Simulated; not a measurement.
# S8SnMo6, r2SCAN: a self-consistent calculation at fixed positions

Program: an electronic-structure code (development build), plane waves with its own PAW datasets. The cell is a slab in vacuum. It was generated, and needn't be a real material.

## Input

Lengths are in Å, energies in eV and positions fractional. Keys for the starting density, mixing and convergence are left out.

```yaml
crystal:
  lattice:
    - [6.442815, 0.0, 0.0]
    - [0.033222, -6.443644, 0.0]
    - [0.0, 0.0, 17.536925]
  atoms:
    - { symbol: S, position: [0.717456, 0.1248, 0.115981] }
    - { symbol: S, position: [0.125314, 0.366545, 0.251013] }
    - { symbol: S, position: [0.376354, 0.750611, 0.019465] }
    - { symbol: S, position: [0.263301, 0.874495, 0.198147] }
    - { symbol: S, position: [0.876986, 0.623428, 0.066503] }
    - { symbol: S, position: [0.611973, 0.2754, 0.29812] }
    - { symbol: S, position: [0.252035, 0.244114, 0.067175] }
    - { symbol: S, position: [0.730298, 0.782029, 0.253348] }
    - { symbol: Sn, position: [0.978713, 0.031179, 0.340138] }
    - { symbol: Mo, position: [0.537206, 0.38245, 0.060047] }
    - { symbol: Mo, position: [0.399553, 0.226417, 0.192764] }
    - { symbol: Mo, position: [0.216683, 0.566884, 0.136973] }
    - { symbol: Mo, position: [0.423074, 0.588799, 0.268307] }
    - { symbol: Mo, position: [0.595354, 0.796563, 0.132458] }
    - { symbol: Mo, position: [0.78208, 0.42675, 0.200264] }
kpoints:
  mp_grid: { grid: [3, 3, 1], shift: [0.0, 0.0, 0.0] }
magnetization:
  spin_polarized: false
scf:
  occupations: { method: gaussian, width: 0.0304 }
  lower_state_search: "off"
hamiltonian:
  pseudopotentials: { kind: paw }
  xc: r2scan
basis:
  ecutwfc: 500
```

## Result

- Free energy: -43095.7495 eV per cell, -2873.0500 eV per atom (its zero depends on the PAW datasets)
- Energy extrapolated to zero smearing: -43095.7438 eV per cell
- Valence electrons: 146
- k-points at the start of the run: 5
- Spin: not polarised

Electrons near each atom are the smooth valence density's integral over a sphere (radii in Å: S 1.32, Sn 1.40, Mo 1.40). The spheres may overlap, only waves up to 11 Å⁻¹ are summed, and the values aren't ionic charges.

| Atom | Electrons |
|---|---|
| S 1 | 5.76 |
| S 2 | 5.81 |
| S 3 | 5.29 |
| S 4 | 5.70 |
| S 5 | 5.38 |
| S 6 | 5.69 |
| S 7 | 5.84 |
| S 8 | 5.63 |
| Sn 9 | 11.94 |
| Mo 10 | 13.12 |
| Mo 11 | 13.24 |
| Mo 12 | 12.99 |
| Mo 13 | 12.93 |
| Mo 14 | 12.96 |
| Mo 15 | 12.89 |

Long-wave Fourier components of the smooth valence density, as the integral over the cell of the density times exp(-iG·r), in electrons:

| h k l | d, Å | Re | Im |
|---|---|---|---|
| 0 0 1 | 17.537 | 52.0 | -109 |
| 0 0 2 | 8.768 | -38.5 | -50.7 |
| 0 1 0 | 6.444 | -23.5 | -5.07 |
| 1 0 0 | 6.443 | -27.8 | -2.00 |
| 0 1 1 | 6.048 | -24.8 | 18.3 |
| 0 1 -1 | 6.048 | -14.5 | -14.7 |
| 1 0 1 | 6.048 | -23.8 | 14.3 |
| 1 0 -1 | 6.048 | -22.9 | -21.3 |
| 0 0 3 | 5.846 | -13.7 | -1.29 |
| 0 1 2 | 5.192 | 7.01 | 25.7 |
| 0 1 -2 | 5.192 | 3.64 | -18.3 |
| 1 0 2 | 5.192 | -0.76 | 24.3 |
| 1 0 -2 | 5.192 | 5.04 | -24.8 |
| 1 1 0 | 4.568 | 14.0 | 4.74 |

This state isn't known to be the ground state.
